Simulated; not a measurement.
# V4Zr4Si4, a composed functional: a self-consistent calculation at fixed positions

Program: an electronic-structure code (development build), plane waves with its own PAW datasets. The cell is disordered. It was generated, and needn't be a real material.

## Input

Lengths are in Å, energies in eV and positions fractional. Keys for the starting density, mixing and convergence are left out.

```yaml
crystal:
  lattice:
    - [5.69289, -0.222411, 0.418013]
    - [0.114176, 6.540125, 0.056355]
    - [0.710521, -0.218707, 6.059898]
  atoms:
    - { symbol: V, position: [0.769872, 0.072513, 0.105931] }
    - { symbol: V, position: [0.406479, 0.154286, 0.44057] }
    - { symbol: V, position: [0.566194, 0.944107, 0.748996] }
    - { symbol: V, position: [0.94602, 0.420666, 0.272712] }
    - { symbol: Zr, position: [0.945592, 0.235066, 0.683726] }
    - { symbol: Zr, position: [0.676697, 0.651026, 0.036003] }
    - { symbol: Zr, position: [0.203294, 0.645404, 0.902761] }
    - { symbol: Zr, position: [0.071536, 0.837196, 0.375452] }
    - { symbol: Si, position: [0.25514, 0.505597, 0.494225] }
    - { symbol: Si, position: [0.608469, 0.65973, 0.470562] }
    - { symbol: Si, position: [0.207523, 0.050299, 0.015707] }
    - { symbol: Si, position: [0.368166, 0.357214, 0.117626] }
kpoints:
  mp_grid: { grid: [3, 3, 3], shift: [0.0, 0.0, 0.5] }
magnetization:
  spin_polarized: false
scf:
  occupations: { method: methfessel_paxton, width: 0.0555 }
  lower_state_search: "off"
hamiltonian:
  pseudopotentials: { kind: paw }
  xc: { exchange: r2scan, correlation: pbe }
basis:
  ecutwfc: 500
```

## Result

- Free energy: -30996.5906 eV per cell, -2583.0492 eV per atom (its zero depends on the PAW datasets)
- Energy extrapolated to zero smearing: -30996.5909 eV per cell
- Valence electrons: 116
- k-points at the start of the run: 14
- Spin: not polarised

Electrons near each atom are the smooth valence density's integral over a sphere (radii in Å: V 1.40, Zr 1.40, Si 1.40). The spheres may overlap, only waves up to 11 Å⁻¹ are summed, and the values aren't ionic charges.

| Atom | Electrons |
|---|---|
| V 1 | 12.11 |
| V 2 | 12.15 |
| V 3 | 12.24 |
| V 4 | 12.30 |
| Zr 5 | 10.05 |
| Zr 6 | 10.20 |
| Zr 7 | 10.21 |
| Zr 8 | 10.08 |
| Si 9 | 4.04 |
| Si 10 | 3.61 |
| Si 11 | 3.67 |
| Si 12 | 3.82 |

Long-wave Fourier components of the smooth valence density, as its integral over the cell times exp(-iG·r), in electrons:

| h k l | d, Å | Re | Im |
|---|---|---|---|
| 0 1 0 | 6.538 | 8.20 | -2.19 |
| 0 0 1 | 5.993 | 2.64 | -8.61 |
| 1 0 0 | 5.608 | 5.08 | 5.80 |
| 1 0 1 | 4.547 | 2.26 | 1.12 |
| 0 1 -1 | 4.466 | 0.21 | 3.71 |
| 0 1 1 | 4.371 | -9.63 | 19.3 |
| 1 -1 0 | 4.292 | -16.3 | 10.6 |
| 1 1 0 | 4.223 | -10.3 | 1.95 |
| 1 -1 1 | 3.786 | -15.6 | 10.2 |
| 1 0 -1 | 3.755 | -4.25 | 23.0 |
| 1 1 1 | 3.682 | 11.1 | 0.67 |
| 0 2 0 | 3.269 | 2.46 | -10.9 |
| 1 1 -1 | 3.260 | 4.63 | 3.13 |
| 1 -1 -1 | 3.252 | 15.9 | 18.4 |

This state isn't known to be the ground state.
